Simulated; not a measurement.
# Cs4La4Zn4Te11, PBEsol: a self-consistent calculation at fixed positions

Program: an electronic-structure code (development build), plane waves with its own PAW datasets. The cell is a crystal's, with a point defect. It was generated, and needn't be a real material.

## Input

Lengths are in Å, energies in eV and positions fractional. Keys for the starting density, mixing and convergence are left out.

```yaml
crystal:
  lattice:
    - [8.875569, -0.021119, -0.001322]
    - [2.238236, -8.100452, 0.013704]
    - [4.439546, 0.009851, -11.790607]
  atoms:
    - { symbol: Cs, position: [0.490216, 0.522822, 0.734188] }
    - { symbol: Cs, position: [0.979798, 0.499474, 0.751901] }
    - { symbol: Cs, position: [0.01707, 0.489705, 0.24112] }
    - { symbol: Cs, position: [0.502192, 0.4773, 0.243196] }
    - { symbol: La, position: [0.007005, 0.991303, 0.99584] }
    - { symbol: La, position: [0.502269, 0.012383, 0.993836] }
    - { symbol: La, position: [0.245783, 0.018002, 0.50141] }
    - { symbol: La, position: [0.751025, 0.986589, 0.498065] }
    - { symbol: Zn, position: [0.343808, 0.084437, 0.761894] }
    - { symbol: Zn, position: [0.83862, 0.086212, 0.760168] }
    - { symbol: Zn, position: [0.13669, 0.907833, 0.25617] }
    - { symbol: Zn, position: [0.648914, 0.915575, 0.244163] }
    - { symbol: Te, position: [0.250241, 0.237895, 0.923142] }
    - { symbol: Te, position: [0.723451, 0.257746, 0.928986] }
    - { symbol: Te, position: [0.086952, 0.744159, 0.438191] }
    - { symbol: Te, position: [0.60357, 0.749078, 0.440033] }
    - { symbol: Te, position: [0.293939, 0.733819, 0.069026] }
    - { symbol: Te, position: [0.763288, 0.735673, 0.067324] }
    - { symbol: Te, position: [0.385859, 0.268594, 0.583214] }
    - { symbol: Te, position: [0.162319, 0.874554, 0.743414] }
    - { symbol: Te, position: [0.653333, 0.879155, 0.758913] }
    - { symbol: Te, position: [0.348201, 0.120904, 0.242416] }
    - { symbol: Te, position: [0.851094, 0.108734, 0.246535] }
kpoints:
  mp_grid: { grid: [3, 3, 2], shift: [0.0, 0.0, 0.5] }
magnetization:
  spin_polarized: false
scf:
  occupations: { method: gaussian, width: 0.2466 }
  lower_state_search: "off"
hamiltonian:
  pseudopotentials: { kind: paw }
  xc: pbesol
basis:
  ecutwfc: 420
```

## Result

- Free energy: -136050.6602 eV per cell, -5915.2461 eV per atom (its zero depends on the PAW datasets)
- Energy extrapolated to zero smearing: -136050.6267 eV per cell
- Valence electrons: 304
- k-points at the start of the run: 9
- Spin: not polarised

Electrons near each atom are the smooth valence density's integral over a sphere (radii in Å: Cs 1.40, La 1.40, Zn 1.40, Te 1.40). The spheres may overlap, only waves up to 11 Å⁻¹ are summed, and the values aren't ionic charges.

| Atom | Electrons |
|---|---|
| Cs 1 | 6.70 |
| Cs 2 | 6.69 |
| Cs 3 | 6.69 |
| Cs 4 | 6.69 |
| La 5 | 8.18 |
| La 6 | 8.31 |
| La 7 | 8.16 |
| La 8 | 8.22 |
| Zn 9 | 11.50 |
| Zn 10 | 11.26 |
| Zn 11 | 11.28 |
| Zn 12 | 11.24 |
| Te 13 | 14.39 |
| Te 14 | 14.27 |
| Te 15 | 14.24 |
| Te 16 | 14.23 |
| Te 17 | 14.21 |
| Te 18 | 14.22 |
| Te 19 | 14.24 |
| Te 20 | 14.20 |
| Te 21 | 14.24 |
| Te 22 | 14.22 |
| Te 23 | 14.25 |

Long-wave Fourier components of the smooth valence density, as the integral over the cell of the density times exp(-iG·r), in electrons:

| h k l | d, Å | Re | Im |
|---|---|---|---|
| 0 0 1 | 11.790 | 16.7 | -2.18 |
| 0 1 0 | 8.095 | 84.1 | 15.4 |
| 1 0 1 | 8.040 | 8.55 | 1.16 |
| 1 0 0 | 8.034 | -15.5 | -8.43 |
| 0 1 -1 | 6.684 | -22.1 | -15.8 |
| 0 1 1 | 6.663 | 26.1 | -14.6 |
| 1 1 0 | 6.601 | -11.1 | 13.4 |
| 1 1 1 | 6.594 | 4.76 | -15.9 |
| 0 0 2 | 5.895 | -29.6 | 8.44 |
| 1 0 2 | 5.790 | -17.1 | 8.02 |
| 1 0 -1 | 5.783 | -2.32 | 15.5 |
| 1 1 -1 | 5.178 | 7.35 | -6.60 |
| 1 1 2 | 5.168 | 0.00 | 6.94 |
| 1 -1 1 | 5.099 | -4.34 | 8.90 |

This state isn't known to be the ground state.
